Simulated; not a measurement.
# Y2Ge2BeAl, HSE06: a self-consistent calculation at fixed positions

Program: an electronic-structure code (development build), plane waves with its own PAW datasets. The cell is a crystal's, with a point defect. It was generated, and needn't be a real material.

## Input

Lengths are in Å, energies in eV and positions fractional. Keys for the starting density, mixing and convergence are left out.

```yaml
crystal:
  lattice:
    - [4.104212, -0.034418, -0.023992]
    - [2.096462, -5.242311, 0.003319]
    - [0.034146, 0.016913, -5.753683]
  atoms:
    - { symbol: "Y", position: [0.327715, 0.368321, 0.746375] }
    - { symbol: "Y", position: [0.619305, 0.609686, 0.292854] }
    - { symbol: Ge, position: [0.58075, 0.766625, 0.721324] }
    - { symbol: Ge, position: [0.490822, 0.187618, 0.268078] }
    - { symbol: Be, position: [0.057375, 0.981066, 0.026044] }
    - { symbol: Al, position: [0.036054, 0.005311, 0.479496] }
kpoints:
  mp_grid: { grid: [3, 2, 2], shift: [0, 0, 0] }
magnetization:
  spin_polarized: false
scf:
  occupations: { method: fermi_dirac }
hamiltonian:
  pseudopotentials: { kind: paw }
  xc: hse06
basis:
  ecutwfc: 420
```

## Result

The hybrid ran on the mesh above. Its free energy and density were then corrected to a 5×4×3 mesh, by adding the change that a PBE run showed between the two meshes.

- Free energy: -16926.0993 eV per cell, -2821.0166 eV per atom (its zero depends on the PAW datasets)
- Valence electrons: 55
- k-points at the start of the run: 8
- Spin: not polarised

Electrons near each atom are the smooth valence density's integral over a sphere (radii in Å: Y 1.40, Ge 1.40, Be 1.31, Al 1.40). The spheres may overlap, only waves up to 11 Å⁻¹ are summed, and the values aren't ionic charges.

| Atom | Electrons |
|---|---|
| Y 1 | 8.85 |
| Y 2 | 9.03 |
| Ge 3 | 13.09 |
| Ge 4 | 13.15 |
| Be 5 | 1.48 |
| Al 6 | 2.23 |

Long-wave Fourier components of the smooth valence density, as its integral over the cell times exp(-iG·r), in electrons:

| h k l | d, Å | Re | Im |
|---|---|---|---|
| 0 0 1 | 5.753 | -6.71 | -0.33 |
| 0 1 0 | 5.224 | -2.96 | 0.18 |
| 0 1 -1 | 3.879 | 12.4 | 1.18 |
| 0 1 1 | 3.856 | -11.2 | -4.57 |
| 1 1 0 | 3.842 | -10.4 | 0.03 |
| 1 0 0 | 3.798 | -26.7 | 2.78 |
| 1 1 1 | 3.208 | 7.87 | -2.27 |
| 1 0 1 | 3.189 | 6.90 | 0.70 |
| 1 1 -1 | 3.182 | -5.19 | 5.95 |
| 1 0 -1 | 3.151 | 0.82 | -4.23 |
| 0 0 2 | 2.877 | -26.4 | 1.03 |
| 1 2 0 | 2.678 | 20.0 | 2.75 |
| 1 -1 0 | 2.634 | 9.69 | 0.40 |
| 0 2 0 | 2.612 | -14.1 | -4.25 |

This state isn't known to be the ground state.
